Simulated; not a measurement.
# Pb2Ni3Se2, LDA +U: a self-consistent calculation at fixed positions

Program: an electronic-structure code (development build), plane waves with its own PAW datasets. The cell is a known structure type with other elements put in, then strained and with its atoms displaced. It was generated, and needn't be a real material.

## Input

Lengths are in Å, energies in eV and positions fractional. Keys for the starting density, mixing and convergence are left out.

```yaml
crystal:
  lattice:
    - [2.850623, -1.740328, -4.652775]
    - [0.005897, 3.286205, -4.580412]
    - [2.860688, 1.752948, 4.654477]
  atoms:
    - { symbol: Pb, position: [0.011516, 0.040206, 0.045977] }
    - { symbol: Pb, position: [0.49689, 0.49235, 0.51485] }
    - { symbol: Ni, position: [0.530654, 0.955455, 0.495662], spin: 4.71 }
    - { symbol: Ni, position: [0.005661, 0.437437, 0.503018], spin: -4.71 }
    - { symbol: Ni, position: [0.973837, 0.00537, 0.502111], spin: -4.71 }
    - { symbol: Se, position: [0.325787, 0.279633, 0.904209] }
    - { symbol: Se, position: [0.710669, 0.738969, 0.180181] }
kpoints:
  mp_grid: { grid: [4, 4, 4], shift: [0.5, 0.5, 0.0] }
magnetization:
  spin_polarized: true
scf:
  occupations: { method: cold, width: 0.0466 }
  lower_state_search: "off"
hamiltonian:
  pseudopotentials: { kind: paw }
  xc: lda
  hubbard:
    projectors: all-electron-ortho-atomic
    sites:
      - { species: Ni, l: d, u_eff: 4.45 }
      - { species: Se, l: p, u_eff: 0.0 }
    v: [{ species: [Ni, Se], l: [d, p], v: 1.38, r_cut: 2.508 }]
basis:
  ecutwfc: 420
```

## Result

- Free energy: -51286.7080 eV per cell, -7326.6726 eV per atom (its zero depends on the PAW datasets)
- Valence electrons: 114
- Spin: collinear
- Total spin moment of the cell: about -0.2 μB

Electrons near each atom are the smooth valence density's integral over a sphere (radii in Å: Pb 1.40, Ni 1.38, Se 1.40). The spheres may overlap, only waves up to 11 Å⁻¹ are summed, and the values aren't ionic charges. The spin moments are the program's own, from other spheres that don't overlap.

| Atom | Electrons | Spin moment, μB |
|---|---|---|
| Pb 1 | 11.99 | 0.00 |
| Pb 2 | 11.98 | 0.00 |
| Ni 3 | 17.92 | 0.00 |
| Ni 4 | 17.76 | -0.22 |
| Ni 5 | 17.88 | 0.00 |
| Se 6 | 15.03 | 0.00 |
| Se 7 | 15.39 | 0.00 |

Long-wave Fourier components of the smooth valence density, as its integral over the cell times exp(-iG·r), in electrons:

| h k l | d, Å | Re | Im |
|---|---|---|---|
| 0 0 1 | 4.707 | -31.5 | -6.48 |
| 1 0 0 | 4.690 | 6.57 | 5.20 |
| 0 1 0 | 4.686 | 12.8 | -5.17 |
| 1 1 -1 | 4.628 | 9.41 | 1.99 |
| 1 0 -1 | 4.132 | -20.3 | -6.32 |
| 1 1 0 | 4.016 | -17.9 | -3.23 |
| 0 1 -1 | 4.008 | -17.9 | -0.04 |
| 0 1 1 | 2.898 | 13.1 | -7.13 |
| 1 -1 0 | 2.887 | 23.7 | 14.4 |
| 1 1 -2 | 2.867 | 13.2 | 4.60 |
| 2 1 -1 | 2.862 | 21.4 | 2.22 |
| 1 0 1 | 2.856 | 9.71 | -10.4 |
| 1 2 -1 | 2.818 | 24.0 | -6.16 |
| 1 -1 -1 | 2.488 | 17.9 | -9.42 |

This state isn't known to be the ground state.
